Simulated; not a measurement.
# Au4Be4, PBE: a self-consistent calculation at fixed positions

Program: an electronic-structure code (development build), plane waves with its own PAW datasets. The cell matches entry 1510595 of the Crystallography Open Database, at 1.030 times its volume per atom.

## Input

Lengths are in Å, energies in eV and positions fractional. Keys for the starting density, mixing and convergence are left out.

```yaml
crystal:
  lattice:
    - [4.713605, 0.0, 0.0]
    - [0.0, 4.713605, 0.0]
    - [0.0, 0.0, 4.713605]
  atoms:
    - { symbol: Au, position: [0.15, 0.15, 0.15] }
    - { symbol: Au, position: [0.35, 0.85, 0.65] }
    - { symbol: Au, position: [0.65, 0.35, 0.85] }
    - { symbol: Au, position: [0.85, 0.65, 0.35] }
    - { symbol: Be, position: [0.844, 0.844, 0.844] }
    - { symbol: Be, position: [0.656, 0.156, 0.344] }
    - { symbol: Be, position: [0.344, 0.656, 0.156] }
    - { symbol: Be, position: [0.156, 0.344, 0.656] }
kpoints:
  mp_grid: { grid: [4, 4, 4], shift: [0.5, 0.5, 0.5] }
magnetization:
  spin_polarized: false
scf:
  occupations: { method: gaussian, width: 0.1079 }
  lower_state_search: "off"
hamiltonian:
  pseudopotentials: { kind: paw }
  xc: pbe
basis:
  ecutwfc: 420
```

## Result

- Free energy: -52969.4870 eV per cell, -6621.1859 eV per atom (its zero depends on the PAW datasets)
- Energy extrapolated to zero smearing: -52969.4795 eV per cell
- Valence electrons: 84
- k-points at the start of the run: 4
- Spin: not polarised

Electrons near each atom are the smooth valence density's integral over a sphere (radii in Å: Au 1.40, Be 1.31). The spheres may overlap, only waves up to 11 Å⁻¹ are summed, and the values aren't ionic charges.

| Atom | Electrons |
|---|---|
| Au 1 | 18.03 |
| Au 2 | 18.03 |
| Au 3 | 18.03 |
| Au 4 | 18.03 |
| Be 5 | 1.95 |
| Be 6 | 1.95 |
| Be 7 | 1.95 |
| Be 8 | 1.95 |

Long-wave Fourier components of the smooth valence density, as its integral over the cell times exp(-iG·r), in electrons:

| h k l | d, Å | Re | Im |
|---|---|---|---|
| 0 1 1 | 3.333 | 0.00 | -22.9 |
| 0 1 -1 | 3.333 | 0.00 | -22.9 |
| 1 0 1 | 3.333 | 0.00 | -22.9 |
| 1 0 -1 | 3.333 | 0.00 | 22.9 |
| 1 1 0 | 3.333 | 0.00 | -22.9 |
| 1 -1 0 | 3.333 | 0.00 | -22.9 |
| 1 1 1 | 2.721 | 8.88 | 21.6 |
| 1 1 -1 | 2.721 | 8.88 | -21.6 |
| 1 -1 1 | 2.721 | 8.88 | -21.6 |
| 1 -1 -1 | 2.721 | 8.88 | 21.6 |
| 0 0 2 | 2.357 | -11.4 | 0.00 |
| 0 2 0 | 2.357 | -11.4 | 0.00 |
| 2 0 0 | 2.357 | -11.4 | 0.00 |
| 0 1 2 | 2.108 | 0.00 | -16.9 |

This state isn't known to be the ground state.
